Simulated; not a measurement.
# GaNaS2, r2SCAN: a self-consistent calculation at fixed positions

Program: an electronic-structure code (development build), plane waves with its own PAW datasets. The cell is a known structure type with other elements put in, then strained and with its atoms displaced. It was generated, and needn't be a real material.

## Input

Lengths are in Å, energies in eV and positions fractional. Keys for the starting density, mixing and convergence are left out.

```yaml
crystal:
  lattice:
    - [1.927231, 3.24233, -0.021501]
    - [-1.781764, 3.158345, -0.036231]
    - [-0.022809, -2.191668, 6.589818]
  atoms:
    - { symbol: Ga, position: [0.985195, 0.994479, 0.001617] }
    - { symbol: Na, position: [0.501931, 0.506773, 0.501086] }
    - { symbol: S, position: [0.262847, 0.245079, 0.777197] }
    - { symbol: S, position: [0.757375, 0.708366, 0.214253] }
kpoints:
  mp_grid: { grid: [6, 6, 3], shift: [0.0, 0.0, 0.0] }
magnetization:
  spin_polarized: false
scf:
  occupations: { method: gaussian, width: 0.1823 }
  lower_state_search: "off"
hamiltonian:
  pseudopotentials: { kind: paw }
  xc: r2scan
basis:
  ecutwfc: 500
```

## Result

- Free energy: -7094.3376 eV per cell, -1773.5844 eV per atom (its zero depends on the PAW datasets)
- Energy extrapolated to zero smearing: -7094.3376 eV per cell
- Valence electrons: 34
- k-points at the start of the run: 56
- Spin: not polarised

Electrons near each atom are the smooth valence density's integral over a sphere (radii in Å: Ga 1.40, Na 1.40, S 1.32). The spheres may overlap, only waves up to 11 Å⁻¹ are summed, and the values aren't ionic charges.

| Atom | Electrons |
|---|---|
| Ga 1 | 11.77 |
| Na 2 | 8.32 |
| S 3 | 5.34 |
| S 4 | 5.35 |

Long-wave Fourier components of the smooth valence density, as the integral over the cell of the density times exp(-iG·r), in electrons:

| h k l | d, Å | Re | Im |
|---|---|---|---|
| 0 0 1 | 6.570 | 5.54 | 0.01 |
| 0 0 2 | 3.285 | 10.6 | -0.59 |
| 1 0 0 | 3.227 | 2.36 | 0.94 |
| 1 1 -1 | 3.165 | 1.99 | 1.57 |
| 1 0 -1 | 3.107 | 10.3 | 1.43 |
| 0 1 0 | 3.098 | 1.75 | 0.52 |
| 1 1 0 | 3.025 | 10.3 | 0.34 |
| 0 1 -1 | 3.010 | 10.3 | -0.49 |
| 1 0 1 | 2.723 | 19.1 | 0.43 |
| 1 1 -2 | 2.705 | 18.9 | 1.12 |
| 0 1 1 | 2.632 | 18.4 | 0.56 |
| 1 0 -2 | 2.520 | 0.57 | 1.08 |
| 0 1 -2 | 2.478 | 0.99 | 0.53 |
| 1 1 1 | 2.462 | 0.78 | 1.20 |

This state isn't known to be the ground state.
